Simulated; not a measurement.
# BeGe, a composed functional: a self-consistent calculation at fixed positions

Program: an electronic-structure code (development build), plane waves with its own PAW datasets. The cell is a known structure type with other elements put in, at an estimated volume. It was generated, and needn't be a real material.

## Input

Lengths are in Å, energies in eV and positions fractional. Keys for the starting density, mixing and convergence are left out.

```yaml
crystal:
  lattice:
    - [0.0, 2.316145, 2.316145]
    - [2.316145, 0.0, 2.316145]
    - [2.316145, 2.316145, 0.0]
  atoms:
    - { symbol: Be, position: [0.0, 0.0, 0.0] }
    - { symbol: Ge, position: [0.5, 0.5, 0.5] }
kpoints:
  mp_grid: { grid: [4, 4, 4], shift: [0, 0, 0] }
magnetization:
  spin_polarized: false
scf:
  occupations: { method: fermi_dirac }
hamiltonian:
  pseudopotentials: { kind: paw }
  xc:
    exchange: pbe
    correlation: pbe
    exx: { coeff: 0.222, omega: 0.131 }
basis:
  ecutwfc: 420
```

## Result

The hybrid ran on the mesh above. Its free energy and density were then corrected to a 7×7×7 mesh, by adding the change that a PBE run showed between the two meshes.

- Free energy: -4387.3072 eV per cell, -2193.6536 eV per atom (its zero depends on the PAW datasets)
- Valence electrons: 16
- k-points at the start of the run: 8
- Spin: not polarised

Electrons near each atom are the smooth valence density's integral over a sphere (radii in Å: Be 1.31, Ge 1.40). The spheres may overlap, only waves up to 11 Å⁻¹ are summed, and the values aren't ionic charges.

| Atom | Electrons |
|---|---|
| Be 1 | 2.21 |
| Ge 2 | 13.10 |

Long-wave Fourier components of the smooth valence density, as its integral over the cell times exp(-iG·r), in electrons:

| h k l | d, Å | Re | Im |
|---|---|---|---|
| 0 0 1 | 2.675 | -8.61 | 0.00 |
| 0 1 0 | 2.675 | -8.61 | 0.00 |
| 1 0 0 | 2.675 | -8.61 | 0.00 |
| 1 1 1 | 2.675 | -8.61 | 0.00 |
| 0 1 1 | 2.316 | 8.32 | 0.00 |
| 1 0 1 | 2.316 | 8.32 | 0.00 |
| 1 1 0 | 2.316 | 8.32 | 0.00 |
| 0 1 -1 | 1.638 | 6.06 | 0.00 |
| 1 0 -1 | 1.638 | 6.06 | 0.00 |
| 1 1 2 | 1.638 | 6.06 | 0.00 |
| 1 2 1 | 1.638 | 6.06 | 0.00 |
| 1 -1 0 | 1.638 | 6.06 | 0.00 |
| 2 1 1 | 1.638 | 6.06 | 0.00 |
| 0 1 2 | 1.397 | -5.28 | 0.00 |

This state isn't known to be the ground state.
